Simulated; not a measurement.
# La2Au2Ge2, r2SCAN: a self-consistent calculation at fixed positions

Program: an electronic-structure code (development build), plane waves with its own PAW datasets. The cell is strained, with displaced atoms. It was generated, and needn't be a real material.

## Input

Lengths are in Å, energies in eV and positions fractional. Keys for the starting density, mixing and convergence are left out.

```yaml
crystal:
  lattice:
    - [4.563383, 0.125969, -0.108962]
    - [-2.1726, 3.708422, 0.026458]
    - [-0.199279, -0.059179, 8.099307]
  atoms:
    - { symbol: La, position: [0.99391, 0.012985, 0.014313] }
    - { symbol: La, position: [0.997901, 0.990529, 0.508166] }
    - { symbol: Au, position: [0.340845, 0.655698, 0.254863] }
    - { symbol: Au, position: [0.671971, 0.335562, 0.755669] }
    - { symbol: Ge, position: [0.339744, 0.65419, 0.776261] }
    - { symbol: Ge, position: [0.659774, 0.34506, 0.273717] }
kpoints:
  mp_grid: { grid: [5, 5, 3], shift: [0.0, 0.0, 0.0] }
magnetization:
  spin_polarized: false
scf:
  occupations: { method: fermi_dirac }
  lower_state_search: "off"
hamiltonian:
  pseudopotentials: { kind: paw }
  xc: r2scan
basis:
  ecutwfc: 500
```

## Result

- Free energy: -47467.6550 eV per cell, -7911.2758 eV per atom (its zero depends on the PAW datasets)
- Energy extrapolated to zero smearing: -47467.6288 eV per cell
- Valence electrons: 88
- k-points at the start of the run: 38
- Spin: not polarised

Electrons near each atom are the smooth valence density's integral over a sphere (radii in Å: La 1.40, Au 1.40, Ge 1.40). The spheres may overlap, only waves up to 11 Å⁻¹ are summed, and the values aren't ionic charges.

| Atom | Electrons |
|---|---|
| La 1 | 8.18 |
| La 2 | 8.16 |
| Au 3 | 18.08 |
| Au 4 | 18.06 |
| Ge 5 | 13.16 |
| Ge 6 | 13.22 |

Long-wave Fourier components of the smooth valence density, as the integral over the cell of the density times exp(-iG·r), in electrons:

| h k l | d, Å | Re | Im |
|---|---|---|---|
| 0 0 1 | 8.092 | 0.27 | -0.39 |
| 0 0 2 | 4.046 | -38.3 | 7.18 |
| 1 0 0 | 3.998 | -14.8 | 0.89 |
| 1 -1 0 | 3.804 | -10.3 | 1.29 |
| 0 1 0 | 3.767 | -16.3 | -0.57 |
| 1 0 -1 | 3.655 | 5.31 | -2.78 |
| 1 0 1 | 3.517 | -5.31 | -1.20 |
| 1 -1 -1 | 3.488 | -4.48 | 4.89 |
| 0 1 -1 | 3.432 | -5.02 | 0.93 |
| 1 -1 1 | 3.399 | 3.97 | 1.37 |
| 0 1 1 | 3.398 | 4.70 | 1.72 |
| 1 0 -2 | 2.916 | 28.5 | 4.64 |
| 1 -1 -2 | 2.819 | 24.2 | 3.59 |
| 1 0 2 | 2.777 | 27.3 | -5.08 |

This state isn't known to be the ground state.
